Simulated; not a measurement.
# Ta4S4Hg6, PBE: a self-consistent calculation at fixed positions

Program: an electronic-structure code (development build), plane waves with its own PAW datasets. The cell is a known structure type with other elements put in, then strained and with its atoms displaced. It was generated, and needn't be a real material.

## Input

Lengths are in Å, energies in eV and positions fractional. Keys for the starting density, mixing and convergence are left out.

```yaml
crystal:
  lattice:
    - [-4.293242, 4.315665, 4.271244]
    - [4.310756, -4.344882, 4.317976]
    - [4.276744, 4.328385, -4.300461]
  atoms:
    - { symbol: Ta, position: [0.075745, 0.071542, 0.07243] }
    - { symbol: Ta, position: [0.487543, 0.997298, 0.422068] }
    - { symbol: Ta, position: [0.426344, 0.491978, 0.994132] }
    - { symbol: Ta, position: [0.006855, 0.418297, 0.510171] }
    - { symbol: S, position: [0.58545, 0.579236, 0.574312] }
    - { symbol: S, position: [0.503341, 0.000991, 0.920781] }
    - { symbol: S, position: [0.910196, 0.484751, 0.995669] }
    - { symbol: S, position: [0.997326, 0.917454, 0.488837] }
    - { symbol: Hg, position: [0.256887, 0.578144, 0.322504] }
    - { symbol: Hg, position: [0.740572, 0.923696, 0.169036] }
    - { symbol: Hg, position: [0.332828, 0.254685, 0.580072] }
    - { symbol: Hg, position: [0.154736, 0.755764, 0.924577] }
    - { symbol: Hg, position: [0.574542, 0.320521, 0.254033] }
    - { symbol: Hg, position: [0.916739, 0.181518, 0.749313] }
kpoints:
  mp_grid: { grid: [3, 3, 3], shift: [0.5, 0.0, 0.5] }
magnetization:
  spin_polarized: false
scf:
  occupations: { method: fermi_dirac }
  lower_state_search: "off"
hamiltonian:
  pseudopotentials: { kind: paw }
  xc: pbe
basis:
  ecutwfc: 420
```

## Result

- Free energy: -126200.7822 eV per cell, -9014.3416 eV per atom (its zero depends on the PAW datasets)
- Energy extrapolated to zero smearing: -126200.5337 eV per cell
- Valence electrons: 196
- k-points at the start of the run: 14
- Spin: not polarised

Electrons near each atom are the smooth valence density's integral over a sphere (radii in Å: Ta 1.40, S 1.32, Hg 1.40). The spheres may overlap, only waves up to 11 Å⁻¹ are summed, and the values aren't ionic charges.

| Atom | Electrons |
|---|---|
| Ta 1 | 10.90 |
| Ta 2 | 10.90 |
| Ta 3 | 10.86 |
| Ta 4 | 10.84 |
| S 5 | 5.18 |
| S 6 | 5.15 |
| S 7 | 5.19 |
| S 8 | 5.11 |
| Hg 9 | 18.78 |
| Hg 10 | 18.79 |
| Hg 11 | 18.84 |
| Hg 12 | 18.81 |
| Hg 13 | 18.79 |
| Hg 14 | 18.80 |

Long-wave Fourier components of the smooth valence density, as its integral over the cell times exp(-iG·r), in electrons:

| h k l | d, Å | Re | Im |
|---|---|---|---|
| 0 1 -1 | 6.113 | -0.17 | 22.3 |
| 1 -1 0 | 6.104 | -0.52 | 17.4 |
| 0 1 0 | 6.085 | 0.32 | -21.5 |
| 0 0 1 | 6.080 | 0.68 | -19.0 |
| 1 0 0 | 6.072 | -1.20 | -18.8 |
| 1 0 -1 | 6.061 | 3.98 | -20.6 |
| 1 -1 1 | 4.322 | 1.28 | -1.28 |
| 1 1 -1 | 4.295 | -0.70 | 1.96 |
| 1 -1 -1 | 4.294 | -0.51 | -1.30 |
| 1 -2 1 | 3.536 | -17.5 | -30.3 |
| 0 2 -1 | 3.525 | -14.0 | 29.8 |
| 1 -2 0 | 3.523 | 13.7 | 24.6 |
| 0 1 -2 | 3.522 | 19.7 | 28.2 |
| 2 -1 0 | 3.515 | -21.9 | 24.5 |

This state isn't known to be the ground state.
